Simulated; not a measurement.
# K2Sb2Mn2, HSE06: a self-consistent calculation at fixed positions

Program: an electronic-structure code (development build), plane waves with its own PAW datasets. The cell matches entry 1521901 of the Crystallography Open Database, at 1.038 times its volume per atom.

## Input

Lengths are in Å, energies in eV and positions fractional. Keys for the starting density, mixing and convergence are left out.

```yaml
crystal:
  lattice:
    - [4.686116, 0.0, 0.0]
    - [0.0, 4.686116, 0.0]
    - [0.0, 0.0, 8.221204]
  atoms:
    - { symbol: K, position: [0.0, 0.5, 0.656], spin: 0.0 }
    - { symbol: K, position: [0.5, 0.0, 0.344], spin: 0.0 }
    - { symbol: Sb, position: [0.0, 0.5, 0.196], spin: 0.0 }
    - { symbol: Sb, position: [0.5, 0.0, 0.804], spin: 0.0 }
    - { symbol: Mn, position: [0.0, 0.0, 0.0], spin: 4.5 }
    - { symbol: Mn, position: [0.5, 0.5, 0.0], spin: -4.5 }
kpoints:
  mp_grid: { grid: [4, 4, 3], shift: [0, 0, 0] }
magnetization:
  spin_polarized: true
scf:
  occupations: { method: fermi_dirac }
hamiltonian:
  pseudopotentials: { kind: paw }
  xc: hse06
basis:
  ecutwfc: 420
```

## Result

- Free energy: -23854.3071 eV per cell, -3975.7179 eV per atom (its zero depends on the PAW datasets)
- Energy extrapolated to zero smearing: -23854.3071 eV per cell
- Valence electrons: 78
- k-points at the start of the run: 12
- Spin: collinear
- Total spin moment of the cell: about 0.0 μB

Electrons near each atom are the smooth valence density's integral over a sphere (radii in Å: K 1.40, Sb 1.40, Mn 1.40). The spheres may overlap, only waves up to 11 Å⁻¹ are summed, and the values aren't ionic charges. The spin moments are the program's own, from other spheres that don't overlap.

| Atom | Electrons | Spin moment, μB |
|---|---|---|
| K 1 | 7.85 | 0.00 |
| K 2 | 7.85 | 0.00 |
| Sb 3 | 13.25 | 0.00 |
| Sb 4 | 13.25 | 0.00 |
| Mn 5 | 13.87 | 4.48 |
| Mn 6 | 13.87 | -4.48 |

Long-wave Fourier components of the smooth valence density, as its integral over the cell times exp(-iG·r), in electrons:

| h k l | d, Å | Re | Im |
|---|---|---|---|
| 0 0 1 | 8.221 | 28.5 | 0.00 |
| 0 0 2 | 4.111 | 1.65 | 0.00 |
| 0 1 1 | 4.071 | 0.00 | 10.5 |
| 0 1 -1 | 4.071 | 0.00 | -10.5 |
| 1 0 1 | 4.071 | 0.00 | -10.5 |
| 1 0 -1 | 4.071 | 0.00 | 10.5 |
| 1 1 0 | 3.314 | -8.58 | 0.00 |
| 1 -1 0 | 3.314 | -8.58 | 0.00 |
| 0 1 2 | 3.090 | 0.00 | 21.0 |
| 0 1 -2 | 3.090 | 0.00 | -21.0 |
| 1 0 2 | 3.090 | 0.00 | -21.0 |
| 1 0 -2 | 3.090 | 0.00 | 21.0 |
| 1 1 1 | 3.073 | 20.6 | 0.00 |
| 1 1 -1 | 3.073 | 20.6 | 0.00 |

This state isn't known to be the ground state.
